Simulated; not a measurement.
# Si4Ta4Rh4, a composed functional: a self-consistent calculation at fixed positions

Program: an electronic-structure code (development build), plane waves with its own PAW datasets. The cell matches entry 1522285 of the Crystallography Open Database, at 1.042 times its volume per atom.

## Input

Lengths are in Å, energies in eV and positions fractional. Keys for the starting density, mixing and convergence are left out.

```yaml
crystal:
  lattice:
    - [6.455004, 0.0, 0.0]
    - [0.0, 3.799388, 0.0]
    - [0.0, 0.0, 7.400035]
  atoms:
    - { symbol: Si, position: [0.7788, 0.25, 0.6345] }
    - { symbol: Si, position: [0.7212, 0.75, 0.1345] }
    - { symbol: Si, position: [0.2788, 0.25, 0.8655] }
    - { symbol: Si, position: [0.2212, 0.75, 0.3655] }
    - { symbol: Ta, position: [0.0263, 0.25, 0.1728] }
    - { symbol: Ta, position: [0.4737, 0.75, 0.6728] }
    - { symbol: Ta, position: [0.5263, 0.25, 0.3272] }
    - { symbol: Ta, position: [0.9737, 0.75, 0.8272] }
    - { symbol: Rh, position: [0.1473, 0.25, 0.5659] }
    - { symbol: Rh, position: [0.3527, 0.75, 0.0659] }
    - { symbol: Rh, position: [0.6473, 0.25, 0.9341] }
    - { symbol: Rh, position: [0.8527, 0.75, 0.4341] }
kpoints:
  mp_grid: { grid: [3, 5, 3], shift: [0.0, 0.5, 0.0] }
magnetization:
  spin_polarized: false
scf:
  occupations: { method: fermi_dirac }
  lower_state_search: "off"
hamiltonian:
  pseudopotentials: { kind: paw }
  xc: { exchange: { slater: 0.15, b88: 0.85 }, correlation: vwn5 }
basis:
  ecutwfc: 420
```

## Result

- Free energy: -68355.0104 eV per cell, -5696.2509 eV per atom (its zero depends on the PAW datasets)
- Energy extrapolated to zero smearing: -68354.9367 eV per cell
- Valence electrons: 136
- k-points at the start of the run: 12
- Spin: not polarised

Electrons near each atom are the smooth valence density's integral over a sphere (radii in Å: Si 1.40, Ta 1.40, Rh 1.40). The spheres may overlap, only waves up to 11 Å⁻¹ are summed, and the values aren't ionic charges.

| Atom | Electrons |
|---|---|
| Si 1 | 4.04 |
| Si 2 | 4.04 |
| Si 3 | 4.04 |
| Si 4 | 4.04 |
| Ta 5 | 11.13 |
| Ta 6 | 11.13 |
| Ta 7 | 11.13 |
| Ta 8 | 11.13 |
| Rh 9 | 16.66 |
| Rh 10 | 16.66 |
| Rh 11 | 16.66 |
| Rh 12 | 16.66 |

Long-wave Fourier components of the smooth valence density, as its integral over the cell times exp(-iG·r), in electrons:

| h k l | d, Å | Re | Im |
|---|---|---|---|
| 1 0 1 | 4.864 | -14.3 | 0.00 |
| 1 0 -1 | 4.864 | -14.3 | 0.00 |
| 0 0 2 | 3.700 | 14.6 | 0.00 |
| 0 1 1 | 3.380 | -2.88 | 0.00 |
| 0 1 -1 | 3.380 | 2.88 | 0.00 |
| 2 0 0 | 3.228 | 9.18 | 0.00 |
| 1 0 2 | 3.210 | -25.4 | 0.00 |
| 1 0 -2 | 3.210 | 25.4 | 0.00 |
| 1 1 1 | 2.994 | 26.5 | 0.00 |
| 1 1 -1 | 2.994 | 26.5 | 0.00 |
| 1 -1 1 | 2.994 | -26.5 | 0.00 |
| 1 -1 -1 | 2.994 | -26.5 | 0.00 |
| 2 0 1 | 2.958 | 7.90 | 0.00 |
| 2 0 -1 | 2.958 | -7.90 | 0.00 |

This state isn't known to be the ground state.
